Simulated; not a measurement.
# W2Mg2, r2SCAN with spin-orbit coupling: a self-consistent calculation at fixed positions

Program: an electronic-structure code (development build), plane waves with its own PAW datasets. The cell matches entry 9015083 of the Crystallography Open Database, at 1.015 times its volume per atom.

## Input

Lengths are in Å, energies in eV and positions fractional. Keys for the starting density, mixing and convergence are left out.

```yaml
crystal:
  lattice:
    - [4.702926, 0.0, 0.0]
    - [0.0, 5.687727, 0.0]
    - [0.028479, 0.0, 4.944021]
  atoms:
    - { symbol: W, position: [0.0, 0.182, 0.25] }
    - { symbol: W, position: [0.0, 0.818, 0.75] }
    - { symbol: Mg, position: [0.5, 0.68, 0.25] }
    - { symbol: Mg, position: [0.5, 0.32, 0.75] }
kpoints:
  mp_grid: { grid: [4, 3, 4], shift: [0.5, 0.5, 0.5] }
magnetization:
  noncollinear: true
  spin_orbit: true
scf:
  occupations: { method: fermi_dirac }
hamiltonian:
  pseudopotentials: { kind: paw_fr }
  xc: r2scan
basis:
  ecutwfc: 500
```

## Result

- Free energy: -24587.9011 eV per cell, -6146.9753 eV per atom (its zero depends on the PAW datasets)
- Energy extrapolated to zero smearing: -24587.8261 eV per cell
- Valence electrons: 48
- k-points at the start of the run: 16
- Spin: spinor wavefunctions, with every site's spin moment under 0.01 μB

Electrons near each atom are the smooth valence density's integral over a sphere (radii in Å: W 1.40, Mg 1.40). The spheres may overlap, only waves up to 11 Å⁻¹ are summed, and the values aren't ionic charges.

| Atom | Electrons |
|---|---|
| W 1 | 11.72 |
| W 2 | 11.72 |
| Mg 3 | 8.60 |
| Mg 4 | 8.60 |

Long-wave Fourier components of the smooth valence density, as its integral over the cell times exp(-iG·r), in electrons:

| h k l | d, Å | Re | Im |
|---|---|---|---|
| 0 1 0 | 5.688 | 2.13 | 0.00 |
| 1 0 0 | 4.703 | 4.34 | 0.00 |
| 0 1 1 | 3.731 | -2.23 | 0.00 |
| 0 1 -1 | 3.731 | 2.23 | 0.00 |
| 1 1 0 | 3.624 | 13.8 | 0.00 |
| 1 -1 0 | 3.624 | 13.8 | 0.00 |
| 1 1 1 | 2.929 | -25.1 | 0.00 |
| 1 -1 1 | 2.929 | 25.1 | 0.00 |
| 1 1 -1 | 2.917 | 25.0 | 0.00 |
| 1 -1 -1 | 2.917 | -25.0 | 0.00 |
| 0 2 0 | 2.844 | -17.4 | 0.00 |
| 0 0 2 | 2.472 | -23.9 | 0.00 |
| 0 2 1 | 2.465 | -18.3 | 0.00 |
| 0 2 -1 | 2.465 | 18.3 | 0.00 |

A later search on this cell and these settings reached a lower state, so the state above isn't the ground state.
